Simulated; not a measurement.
# O9Sm6, a composed functional: a self-consistent calculation at fixed positions

Program: an electronic-structure code (development build), plane waves with its own PAW datasets. The cell matches entry 1530724 of the Crystallography Open Database, at 1.040 times its volume per atom.

## Input

Lengths are in Å, energies in eV and positions fractional. Keys for the starting density, mixing and convergence are left out.

```yaml
crystal:
  lattice:
    - [7.19199475, 1.83747297, 0.0]
    - [7.19199475, -1.83747297, 0.0]
    - [1.55588213, 0.0, -8.83649583]
  atoms:
    - { symbol: O, position: [0.1289, 0.1289, 0.7136] }
    - { symbol: O, position: [0.8711, 0.8711, 0.2864] }
    - { symbol: O, position: [0.5, 0.5, 0.0] }
    - { symbol: Sm, position: [0.96627, 0.96627, 0.81206] }
    - { symbol: Sm, position: [0.03373, 0.03373, 0.18794] }
    - { symbol: O, position: [0.825, 0.825, 0.9735] }
    - { symbol: O, position: [0.175, 0.175, 0.0265] }
    - { symbol: Sm, position: [0.63463, 0.63463, 0.50997] }
    - { symbol: Sm, position: [0.36537, 0.36537, 0.49003] }
    - { symbol: O, position: [0.7984, 0.7984, 0.6262] }
    - { symbol: O, position: [0.2016, 0.2016, 0.3738] }
    - { symbol: Sm, position: [0.68996, 0.68996, 0.86218] }
    - { symbol: Sm, position: [0.31004, 0.31004, 0.13782] }
    - { symbol: O, position: [0.4741, 0.4741, 0.6562] }
    - { symbol: O, position: [0.5259, 0.5259, 0.3438] }
kpoints:
  mp_grid: { grid: [5, 5, 2], shift: [0.5, 0.5, 0.0] }
magnetization:
  spin_polarized: false
scf:
  occupations: { method: cold, width: 0.0261 }
  lower_state_search: "off"
hamiltonian:
  pseudopotentials: { kind: paw }
  xc:
    exchange: { pbe: { weight: 1.0, kappa: 1.208, mu: 0.1376 } }
    correlation: pbesol
basis:
  ecutwfc: 420
```

## Result

- Free energy: -54048.6176 eV per cell, -3603.2412 eV per atom (its zero depends on the PAW datasets)
- Energy extrapolated to zero smearing: -54048.6160 eV per cell
- Valence electrons: 150
- k-points at the start of the run: 18
- Spin: not polarised

Electrons near each atom are the smooth valence density's integral over a sphere (radii in Å: O 0.95, Sm 1.40). The spheres may overlap, only waves up to 11 Å⁻¹ are summed, and the values aren't ionic charges.

| Atom | Electrons |
|---|---|
| O 1 | 5.59 |
| O 2 | 5.59 |
| O 3 | 5.53 |
| Sm 4 | 13.76 |
| Sm 5 | 13.76 |
| O 6 | 5.66 |
| O 7 | 5.66 |
| Sm 8 | 13.71 |
| Sm 9 | 13.71 |
| O 10 | 5.60 |
| O 11 | 5.60 |
| Sm 12 | 13.73 |
| Sm 13 | 13.73 |
| O 14 | 5.65 |
| O 15 | 5.65 |

Long-wave Fourier components of the smooth valence density, as its integral over the cell times exp(-iG·r), in electrons:

| h k l | d, Å | Re | Im |
|---|---|---|---|
| 0 0 1 | 8.836 | 0.89 | 0.00 |
| 1 1 0 | 7.083 | 1.61 | 0.00 |
| 1 1 1 | 6.064 | 7.02 | 0.00 |
| 1 1 -1 | 5.111 | -7.24 | 0.00 |
| 0 0 2 | 4.418 | 4.39 | 0.00 |
| 1 1 2 | 4.080 | -10.7 | 0.00 |
| 1 0 0 | 3.557 | -1.52 | 0.00 |
| 0 1 0 | 3.557 | -1.52 | 0.00 |
| 2 2 0 | 3.542 | -1.60 | 0.00 |
| 2 2 1 | 3.504 | -4.55 | 0.00 |
| 1 1 -2 | 3.487 | -23.3 | 0.00 |
| 1 0 1 | 3.351 | -1.58 | 0.00 |
| 0 1 1 | 3.351 | -1.58 | 0.00 |
| 1 0 -1 | 3.251 | 33.7 | 0.00 |

This state isn't known to be the ground state.
